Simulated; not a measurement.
# Ce3Ge, PBE: a self-consistent calculation at fixed positions

Program: an electronic-structure code (development build), plane waves with its own PAW datasets. The cell is a known structure type with other elements put in, then strained and with its atoms displaced. It was generated, and needn't be a real material.

## Input

Lengths are in Å, energies in eV and positions fractional. Keys for the starting density, mixing and convergence are left out.

```yaml
crystal:
  lattice:
    - [4.955882, -0.002048, -0.027266]
    - [-0.002048, 4.980803, 0.009011]
    - [-0.027266, 0.009011, 4.867845]
  atoms:
    - { symbol: Ce, position: [0.996271, 0.50345, 0.441446], spin: 1.0 }
    - { symbol: Ce, position: [0.483926, 0.99189, 0.507811], spin: 1.0 }
    - { symbol: Ce, position: [0.463572, 0.495572, 0.006405], spin: 1.0 }
    - { symbol: Ge, position: [0.930788, 0.014136, 0.040031] }
kpoints:
  mp_grid: { grid: [4, 4, 4], shift: [0.0, 0.5, 0.0] }
magnetization:
  spin_polarized: true
scf:
  occupations: { method: fermi_dirac }
  lower_state_search: "off"
hamiltonian:
  pseudopotentials: { kind: paw }
  xc: pbe
basis:
  ecutwfc: 420
```

## Result

- Free energy: -24022.8583 eV per cell, -6005.7146 eV per atom (its zero depends on the PAW datasets)
- Energy extrapolated to zero smearing: -24022.6033 eV per cell
- Valence electrons: 50
- k-points at the start of the run: 32
- Spin: collinear
- Total spin moment of the cell: about 3.4 μB

Electrons near each atom are the smooth valence density's integral over a sphere (radii in Å: Ce 1.40, Ge 1.40). The spheres may overlap, only waves up to 11 Å⁻¹ are summed, and the values aren't ionic charges. The spin moments are the program's own, from other spheres that don't overlap.

| Atom | Electrons | Spin moment, μB |
|---|---|---|
| Ce 1 | 9.45 | 0.92 |
| Ce 2 | 9.40 | 0.93 |
| Ce 3 | 9.43 | 0.94 |
| Ge 4 | 12.77 | -0.04 |

Long-wave Fourier components of the smooth valence density, as the integral over the cell of the density times exp(-iG·r), in electrons:

| h k l | d, Å | Re | Im |
|---|---|---|---|
| 0 1 0 | 4.981 | 3.76 | -0.71 |
| 1 0 0 | 4.956 | 2.96 | 2.58 |
| 0 0 1 | 4.868 | 4.05 | -5.90 |
| 1 -1 0 | 3.514 | 3.33 | 5.92 |
| 1 1 0 | 3.512 | 4.10 | 4.19 |
| 1 0 -1 | 3.492 | 2.98 | 7.94 |
| 0 1 1 | 3.488 | 3.92 | -1.48 |
| 0 1 -1 | 3.475 | 4.35 | -1.46 |
| 1 0 1 | 3.454 | 5.22 | -0.99 |
| 1 -1 -1 | 2.864 | 18.9 | 6.64 |
| 1 1 -1 | 2.855 | 19.6 | 5.82 |
| 1 1 1 | 2.841 | 21.2 | 3.67 |
| 1 -1 1 | 2.835 | 20.9 | 4.81 |
| 0 2 0 | 2.490 | 17.7 | -1.16 |

This state isn't known to be the ground state. An open f shell has many self-consistent states, and a run often ends in a higher one.
